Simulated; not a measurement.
# Ag6Al2Ge2, r2SCAN: a self-consistent calculation at fixed positions

Program: an electronic-structure code (development build), plane waves with its own PAW datasets. The cell is a known structure type with other elements put in, at an estimated volume. It was generated, and needn't be a real material.

## Input

Lengths are in Å, energies in eV and positions fractional. Keys for the starting density, mixing and convergence are left out.

```yaml
crystal:
  lattice:
    - [6.159734, 0.0, 0.0]
    - [-3.079867, 5.334489, 0.0]
    - [-3.079867, 1.778163, 6.164828]
  atoms:
    - { symbol: Ag, position: [0.9112, 0.7188, 0.7446] }
    - { symbol: Ag, position: [0.2812, 0.4478, 0.7446] }
    - { symbol: Ag, position: [0.5522, 0.0888, 0.7446] }
    - { symbol: Ag, position: [0.0888, 0.2812, 0.2554] }
    - { symbol: Ag, position: [0.7188, 0.5522, 0.2554] }
    - { symbol: Ag, position: [0.4478, 0.9112, 0.2554] }
    - { symbol: Al, position: [0.3302, 0.6698, 0.9906] }
    - { symbol: Al, position: [0.6698, 0.3302, 0.0094] }
    - { symbol: Ge, position: [0.059, 0.941, 0.177] }
    - { symbol: Ge, position: [0.941, 0.059, 0.823] }
kpoints:
  mp_grid: { grid: [4, 4, 3], shift: [0.5, 0.5, 0.0] }
magnetization:
  spin_polarized: false
scf:
  occupations: { method: fermi_dirac }
  lower_state_search: "off"
hamiltonian:
  pseudopotentials: { kind: paw }
  xc: r2scan
basis:
  ecutwfc: 500
```

## Result

- Free energy: -55303.6569 eV per cell, -5530.3657 eV per atom (its zero depends on the PAW datasets)
- Energy extrapolated to zero smearing: -55303.5947 eV per cell
- Valence electrons: 148
- k-points at the start of the run: 24
- Spin: not polarised

Electrons near each atom are the smooth valence density's integral over a sphere (radii in Å: Ag 1.40, Al 1.40, Ge 1.40). The spheres may overlap, only waves up to 11 Å⁻¹ are summed, and the values aren't ionic charges.

| Atom | Electrons |
|---|---|
| Ag 1 | 18.22 |
| Ag 2 | 18.22 |
| Ag 3 | 18.22 |
| Ag 4 | 18.22 |
| Ag 5 | 18.22 |
| Ag 6 | 18.22 |
| Al 7 | 2.35 |
| Al 8 | 2.35 |
| Ge 9 | 13.63 |
| Ge 10 | 13.63 |

Long-wave Fourier components of the smooth valence density, as its integral over the cell times exp(-iG·r), in electrons:

| h k l | d, Å | Re | Im |
|---|---|---|---|
| 0 0 1 | 6.165 | 11.9 | 0.00 |
| 0 1 0 | 5.125 | 11.4 | 0.00 |
| 1 0 0 | 5.125 | 11.3 | 0.00 |
| 1 -1 -1 | 5.125 | 11.3 | 0.00 |
| 0 1 1 | 4.621 | 11.9 | 0.00 |
| 1 0 -1 | 4.621 | 11.9 | 0.00 |
| 1 -1 0 | 4.621 | 11.9 | 0.00 |
| 0 1 -1 | 3.494 | 4.91 | 0.00 |
| 1 0 1 | 3.494 | 4.92 | 0.00 |
| 1 -1 -2 | 3.494 | 4.91 | 0.00 |
| 0 0 2 | 3.082 | -88.1 | 0.00 |
| 1 1 0 | 3.080 | -16.4 | 0.00 |
| 1 -2 -1 | 3.080 | -16.4 | 0.00 |
| 2 -1 -1 | 3.080 | -16.4 | 0.00 |

This state isn't known to be the ground state.
